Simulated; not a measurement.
# Ni4Si2O8, PBE +U: a self-consistent calculation at fixed positions

Program: an electronic-structure code (development build), plane waves with its own PAW datasets. The cell matches entry 9005821 of the Crystallography Open Database, at 1.013 times its volume per atom.

## Input

Lengths are in Å, energies in eV and positions fractional. Keys for the starting density, mixing and convergence are left out.

```yaml
crystal:
  lattice:
    - [0.0, 4.06346967, 4.06346967]
    - [4.06346967, 0.0, 4.06346967]
    - [4.06346967, 4.06346967, 0.0]
  atoms:
    - { symbol: Ni, position: [0.625, 0.625, 0.625] }
    - { symbol: Ni, position: [0.125, 0.625, 0.625] }
    - { symbol: Ni, position: [0.625, 0.625, 0.125] }
    - { symbol: Ni, position: [0.625, 0.125, 0.625] }
    - { symbol: Si, position: [0.0, 0.0, 0.0] }
    - { symbol: Si, position: [0.25, 0.25, 0.25] }
    - { symbol: O, position: [0.3685, 0.3685, 0.3685] }
    - { symbol: O, position: [0.3555, 0.8815, 0.8815] }
    - { symbol: O, position: [0.3685, 0.3685, 0.8945] }
    - { symbol: O, position: [0.8815, 0.3555, 0.8815] }
    - { symbol: O, position: [0.8945, 0.3685, 0.3685] }
    - { symbol: O, position: [0.8815, 0.8815, 0.8815] }
    - { symbol: O, position: [0.3685, 0.8945, 0.3685] }
    - { symbol: O, position: [0.8815, 0.8815, 0.3555] }
kpoints:
  mp_grid: { grid: [4, 4, 4], shift: [0.0, 0.0, 0.0] }
magnetization:
  spin_polarized: true
scf:
  occupations: { method: fermi_dirac, width: 0.0222 }
hamiltonian:
  pseudopotentials: { kind: paw }
  xc: pbe
  hubbard:
    projectors: all-electron-ortho-atomic
    sites: [{ species: Ni, l: d, u_eff: 3.58 }]
basis:
  ecutwfc: 420
```

## Result

- Free energy: -29168.6833 eV per cell, -2083.4774 eV per atom (its zero depends on the PAW datasets)
- Energy extrapolated to zero smearing: -29168.6833 eV per cell
- Valence electrons: 128
- k-points at the start of the run: 36 (the crystal's symmetry wasn't imposed)
- Spin: collinear
- Total spin moment of the cell: about 8.0 μB

Electrons near each atom are the smooth valence density's integral over a sphere (radii in Å: Ni 1.38, Si 1.40, O 0.95). The spheres may overlap, only waves up to 11 Å⁻¹ are summed, and the values aren't ionic charges. The spin moments are the program's own, from other spheres that don't overlap.

| Atom | Electrons | Spin moment, μB |
|---|---|---|
| Ni 1 | 17.51 | 1.66 |
| Ni 2 | 17.51 | 1.66 |
| Ni 3 | 17.50 | 1.66 |
| Ni 4 | 17.51 | 1.66 |
| Si 5 | 6.50 | 0.01 |
| Si 6 | 6.50 | 0.01 |
| O 7 | 5.85 | 0.12 |
| O 8 | 5.85 | 0.12 |
| O 9 | 5.85 | 0.12 |
| O 10 | 5.85 | 0.12 |
| O 11 | 5.85 | 0.12 |
| O 12 | 5.85 | 0.12 |
| O 13 | 5.85 | 0.12 |
| O 14 | 5.85 | 0.12 |

Long-wave Fourier components of the smooth valence density, as its integral over the cell times exp(-iG·r), in electrons:

| h k l | d, Å | Re | Im |
|---|---|---|---|
| 0 0 1 | 4.692 | -18.1 | 18.1 |
| 0 1 0 | 4.692 | -18.1 | 18.1 |
| 1 0 0 | 4.692 | -18.1 | 18.1 |
| 1 1 1 | 4.692 | -18.1 | -18.1 |
| 1 2 1 | 2.873 | 1.73 | 0.00 |
| 2 1 1 | 2.873 | 1.73 | 0.00 |
| 0 1 -1 | 2.873 | 1.73 | 0.00 |
| 1 0 -1 | 2.873 | 1.73 | 0.00 |
| 1 1 2 | 2.873 | 1.73 | 0.00 |
| 1 -1 0 | 2.873 | 1.73 | 0.00 |
| 0 1 2 | 2.450 | 18.0 | 18.0 |
| 0 2 1 | 2.450 | 18.0 | 18.0 |
| 1 0 2 | 2.450 | 18.0 | 18.0 |
| 1 1 -1 | 2.450 | 18.0 | -18.0 |

This state isn't known to be the ground state.
